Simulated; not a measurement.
# CaF6Mo, PBE with spin-orbit coupling: a self-consistent calculation at fixed positions

Program: an electronic-structure code (development build), plane waves with its own PAW datasets. The cell is a known structure type with other elements put in, at an estimated volume. It was generated, and needn't be a real material.

## Input

Lengths are in Å, energies in eV and positions fractional. Keys for the starting density, mixing and convergence are left out.

```yaml
crystal:
  lattice:
    - [2.936166, 1.695192, 4.794737]
    - [-2.936166, 1.695192, 4.794737]
    - [-2.936166, -5.085586, 0.0]
  atoms:
    - { symbol: Ca, position: [0.0, 0.5, 0.5] }
    - { symbol: F, position: [0.468, 0.724, 0.234] }
    - { symbol: F, position: [0.958, 0.234, 0.724] }
    - { symbol: F, position: [0.958, 0.234, 0.234] }
    - { symbol: F, position: [0.532, 0.276, 0.766] }
    - { symbol: F, position: [0.042, 0.766, 0.766] }
    - { symbol: F, position: [0.042, 0.766, 0.276] }
    - { symbol: Mo, position: [0.0, 0.0, 0.0], spin: 2, spin_axis: [0.5, 0.28867, 0.8165] }
kpoints:
  mp_grid: { grid: [4, 4, 4], shift: [0.0, 0.0, 0.0] }
magnetization:
  noncollinear: true
  spin_orbit: true
scf:
  occupations: { method: cold, width: 0.0212 }
hamiltonian:
  pseudopotentials: { kind: paw_fr }
  xc: pbe
basis:
  ecutwfc: 420
```

## Result

- Free energy: -11631.2482 eV per cell, -1453.9060 eV per atom (its zero depends on the PAW datasets)
- Energy extrapolated to zero smearing: -11631.2482 eV per cell
- Valence electrons: 66
- k-points at the start of the run: 36
- Spin: spinor wavefunctions
- Total spin moment of the cell: about (0.0, 0.0, 2.0) μB

Electrons near each atom are the smooth valence density's integral over a sphere (radii in Å: Ca 1.40, F 0.96, Mo 1.40). The spheres may overlap, only waves up to 11 Å⁻¹ are summed, and the values aren't ionic charges. The spin moments are the program's own, under a smooth weight round each atom that overlaps its neighbours', so an atom can show some of a neighbour's spin and they needn't add up to the total.

| Atom | Electrons | Spin moment (x, y, z), μB |
|---|---|---|
| Ca 1 | 8.62 | 0.00, 0.00, 0.01 |
| F 2 | 6.74 | 0.00, 0.00, 0.13 |
| F 3 | 6.74 | 0.00, 0.00, 0.13 |
| F 4 | 6.74 | 0.00, 0.00, 0.13 |
| F 5 | 6.74 | 0.00, 0.00, 0.13 |
| F 6 | 6.74 | 0.00, 0.00, 0.13 |
| F 7 | 6.74 | 0.00, 0.00, 0.13 |
| Mo 8 | 13.14 | 0.01, 0.00, 1.35 |

Long-wave Fourier components of the smooth valence density, as its integral over the cell times exp(-iG·r), in electrons:

| h k l | d, Å | Re | Im |
|---|---|---|---|
| 0 1 0 | 4.795 | 3.42 | 0.00 |
| 1 0 -1 | 4.795 | 3.42 | 0.00 |
| 0 0 1 | 4.795 | 3.42 | 0.00 |
| 1 1 0 | 4.795 | 16.8 | 0.00 |
| 1 0 0 | 4.152 | 28.4 | 0.00 |
| 0 1 1 | 4.152 | 28.4 | 0.00 |
| 1 1 -1 | 4.152 | 28.4 | 0.00 |
| 1 -1 -1 | 2.936 | 2.13 | 0.00 |
| 1 1 1 | 2.936 | 2.81 | 0.00 |
| 0 1 -1 | 2.936 | 2.13 | 0.00 |
| 1 0 -2 | 2.936 | 2.13 | 0.00 |
| 2 1 -1 | 2.936 | 2.81 | 0.00 |
| 1 2 0 | 2.936 | 2.81 | 0.00 |
| 1 -1 0 | 2.504 | -2.10 | 0.00 |

This state isn't known to be the ground state.
